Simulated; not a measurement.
# TmSe, PBE: a self-consistent calculation at fixed positions

Program: an electronic-structure code (development build), plane waves with its own PAW datasets. The cell is a known structure type with other elements put in, then strained and with its atoms displaced. It was generated, and needn't be a real material.

## Input

Lengths are in Å, energies in eV and positions fractional. Keys for the starting density, mixing and convergence are left out.

```yaml
crystal:
  lattice:
    - [-0.088958, 2.674347, 2.698979]
    - [2.642137, -0.108951, 2.718972]
    - [2.629366, 2.681569, -0.09618]
  atoms:
    - { symbol: Tm, position: [0.539907, 0.524627, 0.46825] }
    - { symbol: Se, position: [0.958338, 0.030398, 0.993395] }
kpoints:
  mp_grid: { grid: [6, 6, 6], shift: [0.5, 0.5, 0.5] }
magnetization:
  spin_polarized: false
scf:
  occupations: { method: fermi_dirac }
  lower_state_search: "off"
hamiltonian:
  pseudopotentials: { kind: paw }
  xc: pbe
basis:
  ecutwfc: 420
```

## Result

- Free energy: -18383.6431 eV per cell, -9191.8216 eV per atom (its zero depends on the PAW datasets)
- Energy extrapolated to zero smearing: -18383.4835 eV per cell
- Valence electrons: 39
- k-points at the start of the run: 108
- Spin: not polarised

Electrons near each atom are the smooth valence density's integral over a sphere (radii in Å: Tm 1.40, Se 1.40). The spheres may overlap, only waves up to 11 Å⁻¹ are summed, and the values aren't ionic charges.

| Atom | Electrons |
|---|---|
| Tm 1 | 21.21 |
| Se 2 | 15.46 |

Long-wave Fourier components of the smooth valence density, as the integral over the cell of the density times exp(-iG·r), in electrons:

| h k l | d, Å | Re | Im |
|---|---|---|---|
| 0 1 0 | 3.197 | -5.00 | 0.36 |
| 0 0 1 | 3.176 | -4.66 | -2.78 |
| 1 0 0 | 3.168 | -4.86 | 7.02 |
| 1 1 1 | 3.031 | -4.63 | 4.51 |
| 1 1 0 | 2.754 | 24.1 | -5.19 |
| 1 0 1 | 2.729 | 24.7 | 2.30 |
| 0 1 1 | 2.678 | 24.7 | -0.85 |
| 0 1 -1 | 1.982 | 18.3 | -5.77 |
| 1 -1 0 | 1.949 | 18.1 | 2.23 |
| 1 0 -1 | 1.949 | 17.6 | -3.27 |
| 2 1 1 | 1.898 | 16.8 | -2.17 |
| 1 2 1 | 1.893 | 17.6 | -4.45 |
| 1 1 2 | 1.876 | 18.1 | 1.04 |
| 1 1 -1 | 1.683 | -1.50 | 5.65 |

This state isn't known to be the ground state. Spin polarisation was switched off, and a magnetic state may lie much lower.
